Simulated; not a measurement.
# SeCs2Br6, r2SCAN0: a self-consistent calculation at fixed positions

Program: an electronic-structure code (development build), plane waves with its own PAW datasets. The cell is a known structure type with other elements put in, at an estimated volume. It was generated, and needn't be a real material.

## Input

Lengths are in Å, energies in eV and positions fractional. Keys for the starting density, mixing and convergence are left out.

```yaml
crystal:
  lattice:
    - [0.0, 5.188294, 5.188294]
    - [5.188294, 0.0, 5.188294]
    - [5.188294, 5.188294, 0.0]
  atoms:
    - { symbol: Se, position: [0.0, 0.0, 0.0] }
    - { symbol: Cs, position: [0.25, 0.25, 0.25] }
    - { symbol: Cs, position: [0.75, 0.75, 0.75] }
    - { symbol: Br, position: [0.76, 0.24, 0.24] }
    - { symbol: Br, position: [0.24, 0.76, 0.24] }
    - { symbol: Br, position: [0.24, 0.76, 0.76] }
    - { symbol: Br, position: [0.76, 0.24, 0.76] }
    - { symbol: Br, position: [0.24, 0.24, 0.76] }
    - { symbol: Br, position: [0.76, 0.76, 0.24] }
kpoints:
  mp_grid: { grid: [2, 2, 2], shift: [0, 0, 0] }
magnetization:
  spin_polarized: false
scf:
  occupations: { method: gaussian, width: 0.019 }
hamiltonian:
  pseudopotentials: { kind: paw }
  xc: r2scan0
basis:
  ecutwfc: 500
```

## Result

The hybrid ran on the mesh above. Its free energy and density were then corrected to a 3×3×3 mesh, by adding the change that an r2SCAN run showed between the two meshes.

- Free energy: -33612.7647 eV per cell, -3734.7516 eV per atom (its zero depends on the PAW datasets)
- Valence electrons: 76
- k-points at the start of the run: 3
- Spin: not polarised

Electrons near each atom are the smooth valence density's integral over a sphere (radii in Å: Se 1.40, Cs 1.40, Br 1.40). The spheres may overlap, only waves up to 11 Å⁻¹ are summed, and the values aren't ionic charges.

| Atom | Electrons |
|---|---|
| Se 1 | 14.92 |
| Cs 2 | 6.69 |
| Cs 3 | 6.69 |
| Br 4 | 6.12 |
| Br 5 | 6.12 |
| Br 6 | 6.12 |
| Br 7 | 6.12 |
| Br 8 | 6.12 |
| Br 9 | 6.12 |

Long-wave Fourier components of the smooth valence density, as its integral over the cell times exp(-iG·r), in electrons:

| h k l | d, Å | Re | Im |
|---|---|---|---|
| 0 0 1 | 5.991 | 16.2 | 0.00 |
| 0 1 0 | 5.991 | 16.2 | 0.00 |
| 1 0 0 | 5.991 | 16.2 | 0.00 |
| 1 1 1 | 5.991 | 16.2 | 0.00 |
| 0 1 1 | 5.188 | 12.1 | 0.00 |
| 1 0 1 | 5.188 | 12.1 | 0.00 |
| 1 1 0 | 5.188 | 12.1 | 0.00 |
| 0 1 -1 | 3.669 | 12.4 | 0.00 |
| 1 0 -1 | 3.669 | 12.4 | 0.00 |
| 1 1 2 | 3.669 | 12.4 | 0.00 |
| 1 2 1 | 3.669 | 12.4 | 0.00 |
| 1 -1 0 | 3.669 | 12.4 | 0.00 |
| 2 1 1 | 3.669 | 12.4 | 0.00 |
| 0 1 2 | 3.129 | 10.5 | 0.00 |

This state isn't known to be the ground state.
